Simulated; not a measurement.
# F6Rh2, PBE: a self-consistent calculation at fixed positions

Program: an electronic-structure code (development build), plane waves with its own PAW datasets. The cell is strained, with displaced atoms. It was generated, and needn't be a real material.

## Input

Lengths are in Å, energies in eV and positions fractional. Keys for the starting density, mixing and convergence are left out.

```yaml
crystal:
  lattice:
    - [2.190217, -1.573086, -4.047634]
    - [-0.071891, 2.717869, -4.093015]
    - [3.090278, 1.506679, 4.097546]
  atoms:
    - { symbol: F, position: [0.924529, 0.57795, 0.756116] }
    - { symbol: F, position: [0.244405, 0.913143, 0.749843] }
    - { symbol: F, position: [0.583767, 0.24014, 0.748] }
    - { symbol: F, position: [0.067751, 0.430307, 0.224236] }
    - { symbol: F, position: [0.740961, 0.095316, 0.251524] }
    - { symbol: F, position: [0.41441, 0.762307, 0.251815] }
    - { symbol: Rh, position: [0.998966, 0.004209, 0.006555] }
    - { symbol: Rh, position: [0.513454, 0.505405, 0.502516] }
kpoints:
  mp_grid: { grid: [5, 5, 4], shift: [0.5, 0.0, 0.5] }
magnetization:
  spin_polarized: false
scf:
  occupations: { method: fermi_dirac }
  lower_state_search: "off"
hamiltonian:
  pseudopotentials: { kind: paw }
  xc: pbe
basis:
  ecutwfc: 420
```

## Result

- Free energy: -17651.1076 eV per cell, -2206.3884 eV per atom (its zero depends on the PAW datasets)
- Energy extrapolated to zero smearing: -17651.1036 eV per cell
- Valence electrons: 76
- k-points at the start of the run: 50
- Spin: not polarised

Electrons near each atom are the smooth valence density's integral over a sphere (radii in Å: F 0.96, Rh 1.40). The spheres may overlap, only waves up to 11 Å⁻¹ are summed, and the values aren't ionic charges.

| Atom | Electrons |
|---|---|
| F 1 | 6.74 |
| F 2 | 6.73 |
| F 3 | 6.69 |
| F 4 | 6.70 |
| F 5 | 6.76 |
| F 6 | 6.71 |
| Rh 7 | 16.71 |
| Rh 8 | 16.64 |

Long-wave Fourier components of the smooth valence density, as the integral over the cell of the density times exp(-iG·r), in electrons:

| h k l | d, Å | Re | Im |
|---|---|---|---|
| 0 0 1 | 4.457 | 1.02 | -0.25 |
| 1 1 -1 | 4.077 | -0.48 | 1.34 |
| 1 0 0 | 4.007 | 0.37 | 1.33 |
| 0 1 0 | 3.993 | 0.19 | 0.09 |
| 0 1 -1 | 3.634 | 22.6 | -0.48 |
| 1 1 0 | 3.538 | 23.2 | -1.50 |
| 1 0 -1 | 3.538 | 23.9 | -1.02 |
| 1 1 -2 | 2.662 | 18.7 | -1.58 |
| 1 0 1 | 2.623 | 20.2 | -1.18 |
| 0 1 1 | 2.579 | 17.5 | -1.17 |
| 1 2 -1 | 2.455 | 6.13 | -0.86 |
| 2 1 -1 | 2.431 | 2.39 | -1.54 |
| 1 -1 0 | 2.425 | 0.99 | -0.90 |
| 0 1 -2 | 2.298 | 0.53 | -0.69 |

This state isn't known to be the ground state.
